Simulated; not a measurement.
# Fe3P3Nb3, HSE06: a self-consistent calculation at fixed positions

Program: an electronic-structure code (development build), plane waves with its own PAW datasets. The cell is a known structure type with other elements put in, at an estimated volume. It was generated, and needn't be a real material.

## Input

Lengths are in Å, energies in eV and positions fractional. Keys for the starting density, mixing and convergence are left out.

```yaml
crystal:
  lattice:
    - [6.218593, 0.0, 0.0]
    - [-3.109296, 5.385462, 0.0]
    - [0.0, 0.0, 3.518872]
  atoms:
    - { symbol: Fe, position: [0.2557, 0.0, 0.0] }
    - { symbol: Fe, position: [0.7443, 0.7443, 0.0] }
    - { symbol: Fe, position: [0.0, 0.2557, 0.0] }
    - { symbol: P, position: [0.3333, 0.6667, 0.0] }
    - { symbol: P, position: [0.6667, 0.3333, 0.0] }
    - { symbol: P, position: [0.0, 0.0, 0.5] }
    - { symbol: Nb, position: [0.59, 0.0, 0.5] }
    - { symbol: Nb, position: [0.41, 0.41, 0.5] }
    - { symbol: Nb, position: [0.0, 0.59, 0.5] }
kpoints:
  mp_grid: { grid: [2, 2, 4], shift: [0, 0, 0] }
magnetization:
  spin_polarized: false
scf:
  occupations: { method: fermi_dirac, width: 0.0502 }
hamiltonian:
  pseudopotentials: { kind: paw }
  xc: hse06
basis:
  ecutwfc: 420
```

## Result

The hybrid ran on the mesh above. Its free energy and density were then corrected to a 4×4×5 mesh, by adding the change that a PBE run showed between the two meshes.

- Free energy: -29371.5789 eV per cell, -3263.5088 eV per atom (its zero depends on the PAW datasets)
- Valence electrons: 102
- k-points at the start of the run: 9
- Spin: not polarised

Electrons near each atom are the smooth valence density's integral over a sphere (radii in Å: Fe 1.40, P 1.39, Nb 1.40). The spheres may overlap, only waves up to 11 Å⁻¹ are summed, and the values aren't ionic charges.

| Atom | Electrons |
|---|---|
| Fe 1 | 16.33 |
| Fe 2 | 16.33 |
| Fe 3 | 16.33 |
| P 4 | 5.30 |
| P 5 | 5.30 |
| P 6 | 5.26 |
| Nb 7 | 11.47 |
| Nb 8 | 11.47 |
| Nb 9 | 11.47 |

Long-wave Fourier components of the smooth valence density, as the integral over the cell of the density times exp(-iG·r), in electrons:

| h k l | d, Å | Re | Im |
|---|---|---|---|
| 0 1 0 | 5.386 | 6.15 | 0.00 |
| 1 0 0 | 5.386 | 6.15 | 0.00 |
| 1 -1 0 | 5.386 | 6.15 | 0.00 |
| 0 0 1 | 3.519 | 16.1 | 0.00 |
| 1 1 0 | 3.109 | -15.8 | -10.6 |
| 1 -2 0 | 3.109 | -15.8 | -10.6 |
| 2 -1 0 | 3.109 | -15.8 | 10.6 |
| 0 1 1 | 2.946 | 11.7 | 0.00 |
| 0 1 -1 | 2.946 | 11.7 | 0.00 |
| 1 0 1 | 2.946 | 11.7 | 0.00 |
| 1 0 -1 | 2.946 | 11.7 | 0.00 |
| 1 -1 1 | 2.946 | 11.7 | 0.00 |
| 1 -1 -1 | 2.946 | 11.7 | 0.00 |
| 0 2 0 | 2.693 | 0.10 | 0.00 |

This state isn't known to be the ground state. Spin polarisation was switched off, and a magnetic state may lie much lower.
